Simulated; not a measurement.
# Si2, r2SCAN: a self-consistent calculation at fixed positions

Program: an electronic-structure code (development build), plane waves with its own PAW datasets. The cell is a known structure type with other elements put in, then strained and with its atoms displaced. It was generated, and needn't be a real material.

## Input

Lengths are in Å, energies in eV and positions fractional. Keys for the starting density, mixing and convergence are left out.

```yaml
crystal:
  lattice:
    - [1.448319, 2.642872, -0.072776]
    - [-1.534271, 2.692496, -0.053507]
    - [-0.030275, -0.114551, 4.839978]
  atoms:
    - { symbol: Si, position: [0.263933, 0.454751, 0.21276] }
    - { symbol: Si, position: [0.527311, 0.744072, 0.698071] }
kpoints:
  mp_grid: { grid: [7, 7, 4], shift: [0.5, 0.0, 0.5] }
magnetization:
  spin_polarized: false
scf:
  occupations: { method: fermi_dirac }
  lower_state_search: "off"
hamiltonian:
  pseudopotentials: { kind: paw }
  xc: r2scan
basis:
  ecutwfc: 500
```

## Result

- Free energy: -1276.0694 eV per cell, -638.0347 eV per atom (its zero depends on the PAW datasets)
- Energy extrapolated to zero smearing: -1276.0500 eV per cell
- Valence electrons: 8
- k-points at the start of the run: 98
- Spin: not polarised

Electrons near each atom are the smooth valence density's integral over a sphere (radii in Å: Si 1.40). The spheres may overlap, only waves up to 11 Å⁻¹ are summed, and the values aren't ionic charges.

| Atom | Electrons |
|---|---|
| Si 1 | 2.89 |
| Si 2 | 2.89 |

Long-wave Fourier components of the smooth valence density, as its integral over the cell times exp(-iG·r), in electrons:

| h k l | d, Å | Re | Im |
|---|---|---|---|
| 0 0 1 | 4.836 | -0.21 | -0.06 |
| 1 1 0 | 2.664 | -0.19 | -0.01 |
| 0 1 0 | 2.639 | -0.62 | 0.44 |
| 1 0 0 | 2.566 | -0.56 | -0.43 |
| 0 0 2 | 2.418 | -0.59 | -0.37 |
| 1 1 -1 | 2.382 | -0.64 | 0.16 |
| 0 1 -1 | 2.328 | 0.28 | -0.36 |
| 0 1 1 | 2.306 | -0.34 | 0.12 |
| 1 0 -1 | 2.300 | 0.36 | 0.14 |
| 1 1 1 | 2.288 | 0.43 | 0.14 |
| 1 0 1 | 2.234 | -0.14 | -0.19 |
| 0 1 -2 | 1.793 | -0.06 | 0.14 |
| 1 0 -2 | 1.791 | -0.17 | -0.02 |
| 0 1 2 | 1.773 | -0.19 | 0.01 |

This state isn't known to be the ground state.
